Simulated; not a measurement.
# TiSe2, a composed functional: a self-consistent calculation at fixed positions

Program: an electronic-structure code (development build), plane waves with its own PAW datasets. The cell is strained, with displaced atoms. It was generated, and needn't be a real material.

## Input

Lengths are in Å, energies in eV and positions fractional. Keys for the starting density, mixing and convergence are left out.

```yaml
crystal:
  lattice:
    - [3.507328, -0.01845, 0.020888]
    - [-1.769642, 3.079305, 0.007065]
    - [0.035468, 0.03433, 6.030718]
  atoms:
    - { symbol: Ti, position: [0.973361, 0.964667, 0.984757] }
    - { symbol: Se, position: [0.377302, 0.777886, 0.261794] }
    - { symbol: Se, position: [0.728851, 0.345924, 0.733843] }
kpoints:
  mp_grid: { grid: [6, 6, 3], shift: [0.0, 0.0, 0.5] }
magnetization:
  spin_polarized: false
scf:
  occupations: { method: methfessel_paxton, width: 0.23 }
  lower_state_search: "off"
hamiltonian:
  pseudopotentials: { kind: paw }
  xc: { exchange: { b88: 0.48, pbe: 0.52 }, correlation: pbe }
basis:
  ecutwfc: 420
```

## Result

- Free energy: -13454.3061 eV per cell, -4484.7687 eV per atom (its zero depends on the PAW datasets)
- Energy extrapolated to zero smearing: -13454.3085 eV per cell
- Valence electrons: 44
- k-points at the start of the run: 56
- Spin: not polarised

Electrons near each atom are the smooth valence density's integral over a sphere (radii in Å: Ti 1.40, Se 1.40). The spheres may overlap, only waves up to 11 Å⁻¹ are summed, and the values aren't ionic charges.

| Atom | Electrons |
|---|---|
| Ti 1 | 11.00 |
| Se 2 | 15.01 |
| Se 3 | 15.09 |

Long-wave Fourier components of the smooth valence density, as its integral over the cell times exp(-iG·r), in electrons:

| h k l | d, Å | Re | Im |
|---|---|---|---|
| 0 0 1 | 6.030 | 7.73 | 0.94 |
| 0 1 0 | 3.070 | 2.87 | 3.43 |
| 1 -1 0 | 3.059 | -9.78 | -1.36 |
| 1 0 0 | 3.031 | -2.10 | 4.48 |
| 0 0 2 | 3.015 | -14.4 | 0.79 |
| 0 1 1 | 2.748 | 25.3 | -5.37 |
| 1 -1 1 | 2.733 | 20.8 | 1.24 |
| 1 0 1 | 2.726 | -10.0 | 7.23 |
| 0 1 -1 | 2.723 | -11.3 | 8.51 |
| 1 -1 -1 | 2.723 | -4.85 | -1.47 |
| 1 0 -1 | 2.691 | 24.2 | -5.90 |
| 0 1 2 | 2.163 | 5.53 | 1.80 |
| 1 0 2 | 2.155 | 14.4 | -1.12 |
| 1 -1 2 | 2.152 | 16.1 | 1.65 |

This state isn't known to be the ground state.
